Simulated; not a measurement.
# Mg3Sb2, PBE: a self-consistent calculation at fixed positions

Program: an electronic-structure code (development build), plane waves with its own PAW datasets. The cell is strained, with displaced atoms. It was generated, and needn't be a real material.

## Input

Lengths are in Å, energies in eV and positions fractional. Keys for the starting density, mixing and convergence are left out.

```yaml
crystal:
  lattice:
    - [4.495885, -0.002624, 0.002652]
    - [-2.250215, 3.896132, 0.024391]
    - [0.004193, 0.046947, 7.226756]
  atoms:
    - { symbol: Mg, position: [0.305404, 0.662059, 0.633984] }
    - { symbol: Mg, position: [0.669677, 0.329076, 0.366245] }
    - { symbol: Sb, position: [0.30904, 0.662459, 0.242846] }
    - { symbol: Sb, position: [0.670624, 0.330412, 0.761795] }
    - { symbol: Mg, position: [0.971853, 0.963426, 0.981365] }
kpoints:
  mp_grid: { grid: [5, 5, 3], shift: [0.0, 0.0, 0.0] }
magnetization:
  spin_polarized: false
scf:
  occupations: { method: fermi_dirac, width: 0.0426 }
  lower_state_search: "off"
hamiltonian:
  pseudopotentials: { kind: paw }
  xc: pbe
basis:
  ecutwfc: 420
```

## Result

- Free energy: -18741.9442 eV per cell, -3748.3888 eV per atom (its zero depends on the PAW datasets)
- Energy extrapolated to zero smearing: -18741.9441 eV per cell
- Valence electrons: 60
- k-points at the start of the run: 38
- Spin: not polarised

Electrons near each atom are the smooth valence density's integral over a sphere (radii in Å: Mg 1.40, Sb 1.40). The spheres may overlap, only waves up to 11 Å⁻¹ are summed, and the values aren't ionic charges.

| Atom | Electrons |
|---|---|
| Mg 1 | 9.03 |
| Mg 2 | 9.03 |
| Sb 3 | 13.32 |
| Sb 4 | 13.35 |
| Mg 5 | 8.70 |

Long-wave Fourier components of the smooth valence density, as its integral over the cell times exp(-iG·r), in electrons:

| h k l | d, Å | Re | Im |
|---|---|---|---|
| 0 0 1 | 7.226 | -1.55 | 1.02 |
| 1 -1 0 | 3.896 | -13.7 | -1.40 |
| 0 1 0 | 3.895 | -11.2 | 1.32 |
| 1 0 0 | 3.892 | -7.87 | 0.29 |
| 0 0 2 | 3.613 | -14.8 | 2.39 |
| 0 1 1 | 3.447 | 18.9 | 2.54 |
| 1 0 1 | 3.437 | 2.84 | 2.37 |
| 1 -1 -1 | 3.437 | 5.26 | -1.46 |
| 1 -1 1 | 3.421 | 19.7 | 0.73 |
| 1 0 -1 | 3.416 | 18.8 | 1.33 |
| 0 1 -1 | 3.410 | 4.33 | 0.62 |
| 0 1 2 | 2.666 | 27.8 | 3.28 |
| 1 0 2 | 2.658 | -0.43 | 1.96 |
| 1 -1 -2 | 2.656 | 3.92 | -1.88 |

This state isn't known to be the ground state.
